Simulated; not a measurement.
# Cs4S4Mn2, r2SCAN: a self-consistent calculation at fixed positions

Program: an electronic-structure code (development build), plane waves with its own PAW datasets. The cell is a known structure type with other elements put in, then strained and with its atoms displaced. It was generated, and needn't be a real material.

## Input

Lengths are in Å, energies in eV and positions fractional. Keys for the starting density, mixing and convergence are left out.

```yaml
crystal:
  lattice:
    - [-0.003318, 0.00254, 6.387771]
    - [7.135598, 0.007139, -0.003692]
    - [3.576029, 6.586927, -3.193129]
  atoms:
    - { symbol: Cs, position: [0.150756, 0.164735, 0.309511] }
    - { symbol: Cs, position: [0.847446, 0.781612, 0.684971] }
    - { symbol: Cs, position: [0.349361, 0.42685, 0.730571] }
    - { symbol: Cs, position: [0.643985, 0.455255, 0.300068] }
    - { symbol: S, position: [0.849784, 0.323668, 0.815408] }
    - { symbol: S, position: [0.107557, 0.666662, 0.194545] }
    - { symbol: S, position: [0.591993, 0.065203, 0.198447] }
    - { symbol: S, position: [0.407075, 0.927863, 0.773908] }
    - { symbol: Mn, position: [0.24437, 0.983917, 0.003068] }
    - { symbol: Mn, position: [0.779754, 0.061043, 0.007273] }
kpoints:
  mp_grid: { grid: [3, 3, 3], shift: [0.5, 0.5, 0.5] }
magnetization:
  spin_polarized: false
scf:
  occupations: { method: fermi_dirac }
  lower_state_search: "off"
hamiltonian:
  pseudopotentials: { kind: paw }
  xc: r2scan
basis:
  ecutwfc: 500
```

## Result

- Free energy: -34178.0673 eV per cell, -3417.8067 eV per atom (its zero depends on the PAW datasets)
- Energy extrapolated to zero smearing: -34177.9092 eV per cell
- Valence electrons: 90
- k-points at the start of the run: 14
- Spin: not polarised

Electrons near each atom are the smooth valence density's integral over a sphere (radii in Å: Cs 1.40, S 1.32, Mn 1.40). The spheres may overlap, only waves up to 11 Å⁻¹ are summed, and the values aren't ionic charges.

| Atom | Electrons |
|---|---|
| Cs 1 | 6.74 |
| Cs 2 | 6.73 |
| Cs 3 | 6.75 |
| Cs 4 | 6.70 |
| S 5 | 5.57 |
| S 6 | 5.23 |
| S 7 | 5.42 |
| S 8 | 5.24 |
| Mn 9 | 14.07 |
| Mn 10 | 14.59 |

Long-wave Fourier components of the smooth valence density, as its integral over the cell times exp(-iG·r), in electrons:

| h k l | d, Å | Re | Im |
|---|---|---|---|
| 0 0 1 | 6.585 | 25.5 | -0.59 |
| 0 1 1 | 6.279 | 21.2 | -6.07 |
| 0 1 0 | 6.269 | 22.8 | -7.60 |
| 1 0 0 | 5.749 | 1.13 | 0.46 |
| 1 0 -1 | 5.746 | 3.06 | 1.09 |
| 1 -1 -1 | 4.762 | -8.36 | -0.56 |
| 1 1 0 | 4.757 | 5.95 | -0.31 |
| 1 -1 -2 | 3.860 | -3.60 | 1.64 |
| 1 1 1 | 3.860 | 7.94 | -3.97 |
| 1 -1 0 | 3.857 | -3.69 | -4.26 |
| 1 1 -1 | 3.852 | 9.21 | 2.22 |
| 0 1 2 | 3.742 | 32.2 | -4.29 |
| 0 1 -1 | 3.736 | 26.8 | -1.84 |
| 1 0 1 | 3.619 | 1.75 | -1.12 |

This state isn't known to be the ground state.
